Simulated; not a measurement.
# Sr2CuO3, r2SCAN +U: a self-consistent calculation at fixed positions

Program: an electronic-structure code (development build), plane waves with its own PAW datasets. The cell is strained, with displaced atoms. It was generated, and needn't be a real material.

## Input

Lengths are in Å, energies in eV and positions fractional. Keys for the starting density, mixing and convergence are left out.

```yaml
crystal:
  lattice:
    - [0.000137, 0.003081, 3.524163]
    - [-0.003633, -3.873192, -0.003458]
    - [6.371058, 1.940947, -1.760103]
  atoms:
    - { symbol: Sr, position: [0.363989, 0.850197, 0.701398] }
    - { symbol: Sr, position: [0.655304, 0.157412, 0.300742] }
    - { symbol: Cu, position: [0.987989, 0.512168, 0.999901] }
    - { symbol: O, position: [0.161922, 0.658924, 0.309256] }
    - { symbol: O, position: [0.818902, 0.332451, 0.68712] }
    - { symbol: O, position: [0.997929, 0.0055, 0.002551] }
kpoints:
  mp_grid: { grid: [5, 5, 3], shift: [0.5, 0.0, 0.0] }
magnetization:
  spin_polarized: true
scf:
  occupations: { method: fermi_dirac }
hamiltonian:
  pseudopotentials: { kind: paw }
  xc: r2scan
  hubbard:
    projectors: all-electron-ortho-atomic
    sites: [{ species: Cu, l: d, u_eff: 1.43 }]
basis:
  ecutwfc: 500
```

## Result

- Free energy: -15452.8451 eV per cell, -2575.4742 eV per atom (its zero depends on the PAW datasets)
- Energy extrapolated to zero smearing: -15452.8289 eV per cell
- Valence electrons: 57
- k-points at the start of the run: 38
- Spin: collinear
- Total spin moment of the cell: about 0.2 μB

Electrons near each atom are the smooth valence density's integral over a sphere (radii in Å: Sr 1.40, Cu 1.40, O 0.95). The spheres may overlap, only waves up to 11 Å⁻¹ are summed, and the values aren't ionic charges. The spin moments are the program's own, from other spheres that don't overlap.

| Atom | Electrons | Spin moment, μB |
|---|---|---|
| Sr 1 | 8.14 | 0.00 |
| Sr 2 | 8.14 | 0.00 |
| Cu 3 | 19.10 | 0.14 |
| O 4 | 5.67 | 0.02 |
| O 5 | 5.67 | 0.02 |
| O 6 | 5.70 | 0.03 |

Eigenvalues of the Hubbard occupation matrices (spin up; spin down):

- Cu 3 3d: 0.83 0.96 1.00 1.00 1.00; 0.71 0.96 1.00 1.00 1.00

Long-wave Fourier components of the smooth valence density, as its integral over the cell times exp(-iG·r), in electrons:

| h k l | d, Å | Re | Im |
|---|---|---|---|
| 0 0 1 | 6.369 | 14.1 | -0.10 |
| 0 1 -1 | 3.708 | -9.58 | 0.90 |
| 0 1 0 | 3.704 | -9.20 | 0.71 |
| 1 0 0 | 3.397 | 18.2 | 1.89 |
| 1 0 -1 | 3.397 | 20.3 | 1.92 |
| 0 0 2 | 3.185 | 4.50 | -0.17 |
| 0 1 -2 | 2.864 | -9.42 | 1.21 |
| 0 1 1 | 2.859 | -9.38 | 1.45 |
| 1 0 1 | 2.712 | 17.3 | -0.08 |
| 1 0 -2 | 2.712 | 17.7 | 0.54 |
| 1 -1 0 | 2.609 | -25.3 | -1.85 |
| 1 1 -1 | 2.604 | -25.3 | -0.02 |
| 1 -1 1 | 2.415 | -3.95 | -1.78 |
| 1 -1 -1 | 2.413 | -4.05 | -1.72 |

This state isn't known to be the ground state.
